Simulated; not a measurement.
# Pa2Na6F16, r2SCAN: a self-consistent calculation at fixed positions

Program: an electronic-structure code (development build), plane waves with its own PAW datasets. The cell is strained, with displaced atoms. It was generated, and needn't be a real material.

## Input

Lengths are in Å, energies in eV and positions fractional. Keys for the starting density, mixing and convergence are left out.

```yaml
crystal:
  lattice:
    - [-2.859145, 8.553797, 5.547029]
    - [5.516778, -0.024487, -0.06423]
    - [2.81017, 2.87526, -5.607701]
  atoms:
    - { symbol: Pa, position: [0.997037, 0.973614, 0.037594] }
    - { symbol: Pa, position: [0.485665, 0.965103, 0.492723] }
    - { symbol: Na, position: [0.114437, 0.745409, 0.601422] }
    - { symbol: Na, position: [0.617823, 0.791389, 0.123587] }
    - { symbol: Na, position: [0.363012, 0.236561, 0.875145] }
    - { symbol: Na, position: [0.864705, 0.20239, 0.411252] }
    - { symbol: Na, position: [0.258808, 0.506251, 0.238237] }
    - { symbol: Na, position: [0.738255, 0.505329, 0.772308] }
    - { symbol: F, position: [0.179896, 0.338143, 0.931922] }
    - { symbol: F, position: [0.671061, 0.353168, 0.443834] }
    - { symbol: F, position: [0.183073, 0.851757, 0.960796] }
    - { symbol: F, position: [0.668598, 0.888099, 0.45381] }
    - { symbol: F, position: [0.435933, 0.881447, 0.174063] }
    - { symbol: F, position: [0.937813, 0.875259, 0.694651] }
    - { symbol: F, position: [0.431779, 0.390007, 0.185088] }
    - { symbol: F, position: [0.950191, 0.36622, 0.704148] }
    - { symbol: F, position: [0.334332, 0.181013, 0.521064] }
    - { symbol: F, position: [0.837659, 0.100619, 0.085733] }
    - { symbol: F, position: [0.328269, 0.658294, 0.555885] }
    - { symbol: F, position: [0.818367, 0.651857, 0.046627] }
    - { symbol: F, position: [0.046206, 0.650604, 0.299789] }
    - { symbol: F, position: [0.55897, 0.681201, 0.762721] }
    - { symbol: F, position: [0.07535, 0.123578, 0.316256] }
    - { symbol: F, position: [0.561031, 0.117364, 0.788504] }
kpoints:
  mp_grid: { grid: [2, 4, 3], shift: [0.0, 0.0, 0.5] }
magnetization:
  spin_polarized: false
scf:
  occupations: { method: fermi_dirac, width: 0.0212 }
  lower_state_search: "off"
hamiltonian:
  pseudopotentials: { kind: paw }
  xc: r2scan
basis:
  ecutwfc: 500
```

## Result

- Free energy: -49239.3983 eV per cell, -2051.6416 eV per atom (its zero depends on the PAW datasets)
- Energy extrapolated to zero smearing: -49239.3983 eV per cell
- Valence electrons: 192
- k-points at the start of the run: 14
- Spin: not polarised

Electrons near each atom are the smooth valence density's integral over a sphere (radii in Å: Pa 1.40, Na 1.40, F 0.96). The spheres may overlap, only waves up to 11 Å⁻¹ are summed, and the values aren't ionic charges.

| Atom | Electrons |
|---|---|
| Pa 1 | 9.57 |
| Pa 2 | 9.73 |
| Na 3 | 8.31 |
| Na 4 | 8.28 |
| Na 5 | 8.27 |
| Na 6 | 8.30 |
| Na 7 | 8.41 |
| Na 8 | 8.26 |
| F 9 | 6.71 |
| F 10 | 6.69 |
| F 11 | 6.70 |
| F 12 | 6.76 |
| F 13 | 6.73 |
| F 14 | 6.70 |
| F 15 | 6.71 |
| F 16 | 6.69 |
| F 17 | 6.72 |
| F 18 | 6.76 |
| F 19 | 6.81 |
| F 20 | 6.74 |
| F 21 | 6.78 |
| F 22 | 6.79 |
| F 23 | 6.72 |
| F 24 | 6.72 |

Long-wave Fourier components of the smooth valence density, as its integral over the cell times exp(-iG·r), in electrons:

| h k l | d, Å | Re | Im |
|---|---|---|---|
| 1 0 0 | 10.120 | -1.83 | -1.95 |
| 0 0 1 | 6.250 | -2.35 | -2.72 |
| 1 0 -1 | 5.559 | 13.1 | -0.47 |
| 1 0 1 | 5.105 | 2.19 | -3.06 |
| 2 0 0 | 5.060 | 8.82 | 2.66 |
| 1 -1 -1 | 4.987 | 5.43 | -0.40 |
| 0 1 0 | 4.896 | 10.4 | 5.47 |
| 0 1 1 | 4.858 | 0.64 | -2.52 |
| 1 -1 0 | 4.847 | 3.10 | 4.93 |
| 2 -1 -1 | 4.168 | 7.87 | 1.51 |
| 2 0 -1 | 4.129 | -7.04 | 1.16 |
| 1 1 0 | 4.069 | -2.14 | 4.41 |
| 2 -1 0 | 3.986 | 1.19 | -6.90 |
| 1 1 1 | 3.951 | -0.82 | -6.56 |

This state isn't known to be the ground state.
